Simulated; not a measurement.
# NiF6Pt, r2SCAN: a self-consistent calculation at fixed positions

Program: an electronic-structure code (development build), plane waves with its own PAW datasets. The cell matches entry 1536617 of the Crystallography Open Database, at 0.997 times its volume per atom.

## Input

Lengths are in Å, energies in eV and positions fractional. Keys for the starting density, mixing and convergence are left out.

```yaml
crystal:
  lattice:
    - [4.925607, 0.0, 0.0]
    - [-2.462804, 4.265706, 0.0]
    - [-2.462804, 1.421902, 4.555937]
  atoms:
    - { symbol: Ni, position: [0.5, 0.5, 0.5] }
    - { symbol: F, position: [0.242, 0.118, 0.751] }
    - { symbol: F, position: [0.882, 0.373, 0.751] }
    - { symbol: F, position: [0.627, 0.758, 0.751] }
    - { symbol: F, position: [0.758, 0.882, 0.249] }
    - { symbol: F, position: [0.118, 0.627, 0.249] }
    - { symbol: F, position: [0.373, 0.242, 0.249] }
    - { symbol: Pt, position: [0.0, 0.0, 0.0] }
kpoints:
  mp_grid: { grid: [5, 5, 4], shift: [0.0, 0.0, 0.0] }
magnetization:
  spin_polarized: false
scf:
  occupations: { method: fermi_dirac }
  lower_state_search: "off"
hamiltonian:
  pseudopotentials: { kind: paw }
  xc: r2scan
basis:
  ecutwfc: 500
```

## Result

- Free energy: -23235.8481 eV per cell, -2904.4810 eV per atom (its zero depends on the PAW datasets)
- Energy extrapolated to zero smearing: -23235.7294 eV per cell
- Valence electrons: 78
- k-points at the start of the run: 51
- Spin: not polarised

Electrons near each atom are the smooth valence density's integral over a sphere (radii in Å: Ni 1.38, F 0.96, Pt 1.40). The spheres may overlap, only waves up to 11 Å⁻¹ are summed, and the values aren't ionic charges.

| Atom | Electrons |
|---|---|
| Ni 1 | 17.87 |
| F 2 | 6.79 |
| F 3 | 6.79 |
| F 4 | 6.79 |
| F 5 | 6.79 |
| F 6 | 6.79 |
| F 7 | 6.79 |
| Pt 8 | 17.94 |

Long-wave Fourier components of the smooth valence density, as its integral over the cell times exp(-iG·r), in electrons:

| h k l | d, Å | Re | Im |
|---|---|---|---|
| 0 0 1 | 4.556 | -1.38 | 0.00 |
| 0 1 0 | 4.072 | -0.81 | 0.00 |
| 1 0 0 | 4.072 | -0.81 | 0.00 |
| 1 -1 -1 | 4.072 | -0.81 | 0.00 |
| 0 1 1 | 3.619 | 31.2 | 0.00 |
| 1 0 -1 | 3.619 | 31.2 | 0.00 |
| 1 -1 0 | 3.619 | 31.2 | 0.00 |
| 0 1 -1 | 2.667 | 18.1 | 0.00 |
| 1 0 1 | 2.667 | 18.1 | 0.00 |
| 1 -1 -2 | 2.667 | 18.1 | 0.00 |
| 1 -2 -1 | 2.463 | 7.17 | 0.00 |
| 1 1 0 | 2.463 | 7.17 | 0.00 |
| 2 -1 -1 | 2.463 | 7.17 | 0.00 |
| 0 1 2 | 2.301 | -4.43 | 0.00 |

This state isn't known to be the ground state.
